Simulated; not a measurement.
# Mg2Ni4Sn2, a composed functional: a self-consistent calculation at fixed positions

Program: an electronic-structure code (development build), plane waves with its own PAW datasets. The cell is a crystal's, with a point defect. It was generated, and needn't be a real material.

## Input

Lengths are in Å, energies in eV and positions fractional. Keys for the starting density, mixing and convergence are left out.

```yaml
crystal:
  lattice:
    - [-3.078909, -4.0e-06, 3.078843]
    - [3.078979, -3.9e-05, 3.078913]
    - [-3.5e-05, 6.157779, -4.3e-05]
  atoms:
    - { symbol: Mg, position: [0.989314, 0.984602, 0.519162] }
    - { symbol: Ni, position: [0.540458, 0.525984, 0.025129] }
    - { symbol: Sn, position: [0.058456, 0.014286, 0.964747] }
    - { symbol: Sn, position: [0.503768, 0.503977, 0.504412] }
    - { symbol: Ni, position: [0.045959, 0.491682, 0.235524] }
    - { symbol: Ni, position: [0.482081, 0.010075, 0.740438] }
    - { symbol: Mg, position: [0.991551, 0.483948, 0.706452] }
    - { symbol: Ni, position: [0.515769, 0.963692, 0.255397] }
kpoints:
  mp_grid: { grid: [4, 4, 3], shift: [0.5, 0.5, 0.5] }
magnetization:
  spin_polarized: false
scf:
  occupations: { method: fermi_dirac }
  lower_state_search: "off"
hamiltonian:
  pseudopotentials: { kind: paw }
  xc: { exchange: rpbe, correlation: pbe }
basis:
  ecutwfc: 420
```

## Result

- Free energy: -39295.9694 eV per cell, -4911.9962 eV per atom (its zero depends on the PAW datasets)
- Energy extrapolated to zero smearing: -39295.8952 eV per cell
- Valence electrons: 120
- k-points at the start of the run: 24
- Spin: not polarised

Electrons near each atom are the smooth valence density's integral over a sphere (radii in Å: Mg 1.40, Ni 1.38, Sn 1.40). The spheres may overlap, only waves up to 11 Å⁻¹ are summed, and the values aren't ionic charges.

| Atom | Electrons |
|---|---|
| Mg 1 | 9.37 |
| Ni 2 | 17.51 |
| Sn 3 | 12.51 |
| Sn 4 | 12.58 |
| Ni 5 | 17.64 |
| Ni 6 | 17.90 |
| Mg 7 | 9.54 |
| Ni 8 | 17.61 |

Long-wave Fourier components of the smooth valence density, as its integral over the cell times exp(-iG·r), in electrons:

| h k l | d, Å | Re | Im |
|---|---|---|---|
| 0 0 1 | 6.158 | 4.85 | -6.64 |
| 0 1 0 | 4.354 | -0.22 | 3.56 |
| 1 0 0 | 4.354 | -15.6 | -3.28 |
| 0 1 -1 | 3.555 | -8.85 | -12.0 |
| 0 1 1 | 3.555 | 0.57 | 13.3 |
| 1 0 -1 | 3.555 | -3.02 | 1.07 |
| 1 0 1 | 3.555 | -3.41 | -2.62 |
| 1 -1 0 | 3.079 | -9.58 | 3.25 |
| 0 0 2 | 3.079 | -11.3 | -9.86 |
| 1 1 0 | 3.079 | -12.5 | -8.91 |
| 1 -1 1 | 2.754 | 18.4 | 3.14 |
| 1 -1 -1 | 2.754 | -3.34 | -8.50 |
| 1 1 -1 | 2.754 | 3.26 | -15.3 |
| 1 1 1 | 2.754 | 8.89 | -1.83 |

This state isn't known to be the ground state.
